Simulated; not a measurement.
# Cs2Fe4S6, PBE: a self-consistent calculation at fixed positions

Program: an electronic-structure code (development build), plane waves with its own PAW datasets. The cell is a known structure type with other elements put in, at an estimated volume. It was generated, and needn't be a real material.

## Input

Lengths are in Å, energies in eV and positions fractional. Keys for the starting density, mixing and convergence are left out.

```yaml
crystal:
  lattice:
    - [4.746826, 5.620099, 0.0]
    - [4.746826, -5.620099, 0.0]
    - [0.0, 0.0, -5.656682]
  atoms:
    - { symbol: Cs, position: [0.6609, 0.3391, 0.75] }
    - { symbol: Cs, position: [0.3391, 0.6609, 0.25] }
    - { symbol: Fe, position: [0.8518, 0.8518, 0.0] }
    - { symbol: Fe, position: [0.1482, 0.1482, 0.5] }
    - { symbol: Fe, position: [0.1482, 0.1482, 0.0] }
    - { symbol: Fe, position: [0.8518, 0.8518, 0.5] }
    - { symbol: S, position: [0.1212, 0.8788, 0.75] }
    - { symbol: S, position: [0.8788, 0.1212, 0.25] }
    - { symbol: S, position: [0.6018, 0.8364, 0.75] }
    - { symbol: S, position: [0.3982, 0.1636, 0.25] }
    - { symbol: S, position: [0.8364, 0.6018, 0.25] }
    - { symbol: S, position: [0.1636, 0.3982, 0.75] }
kpoints:
  mp_grid: { grid: [3, 3, 3], shift: [0.5, 0.5, 0.0] }
magnetization:
  spin_polarized: false
scf:
  occupations: { method: cold, width: 0.1055 }
  lower_state_search: "off"
hamiltonian:
  pseudopotentials: { kind: paw }
  xc: pbe
basis:
  ecutwfc: 420
```

## Result

- Free energy: -34680.9731 eV per cell, -2890.0811 eV per atom (its zero depends on the PAW datasets)
- Energy extrapolated to zero smearing: -34680.9791 eV per cell
- Valence electrons: 118
- k-points at the start of the run: 8
- Spin: not polarised

Electrons near each atom are the smooth valence density's integral over a sphere (radii in Å: Cs 1.40, Fe 1.40, S 1.32). The spheres may overlap, only waves up to 11 Å⁻¹ are summed, and the values aren't ionic charges.

| Atom | Electrons |
|---|---|
| Cs 1 | 6.70 |
| Cs 2 | 6.70 |
| Fe 3 | 15.61 |
| Fe 4 | 15.61 |
| Fe 5 | 15.61 |
| Fe 6 | 15.61 |
| S 7 | 5.27 |
| S 8 | 5.27 |
| S 9 | 5.24 |
| S 10 | 5.24 |
| S 11 | 5.24 |
| S 12 | 5.24 |

Long-wave Fourier components of the smooth valence density, as its integral over the cell times exp(-iG·r), in electrons:

| h k l | d, Å | Re | Im |
|---|---|---|---|
| 0 1 0 | 7.253 | 32.5 | 0.00 |
| 1 0 0 | 7.253 | 32.5 | 0.00 |
| 1 -1 0 | 5.620 | 54.0 | 0.00 |
| 1 1 0 | 4.747 | -12.3 | 0.00 |
| 0 1 1 | 4.460 | 1.11 | 0.00 |
| 0 1 -1 | 4.460 | -1.11 | 0.00 |
| 1 0 1 | 4.460 | -1.11 | 0.00 |
| 1 0 -1 | 4.460 | 1.11 | 0.00 |
| 1 -1 1 | 3.987 | 0.76 | 0.00 |
| 1 -1 -1 | 3.987 | -0.76 | 0.00 |
| 0 2 0 | 3.626 | -18.9 | 0.00 |
| 2 0 0 | 3.626 | -18.9 | 0.00 |
| 1 -2 0 | 3.485 | 34.3 | 0.00 |
| 2 -1 0 | 3.485 | 34.3 | 0.00 |

This state isn't known to be the ground state.
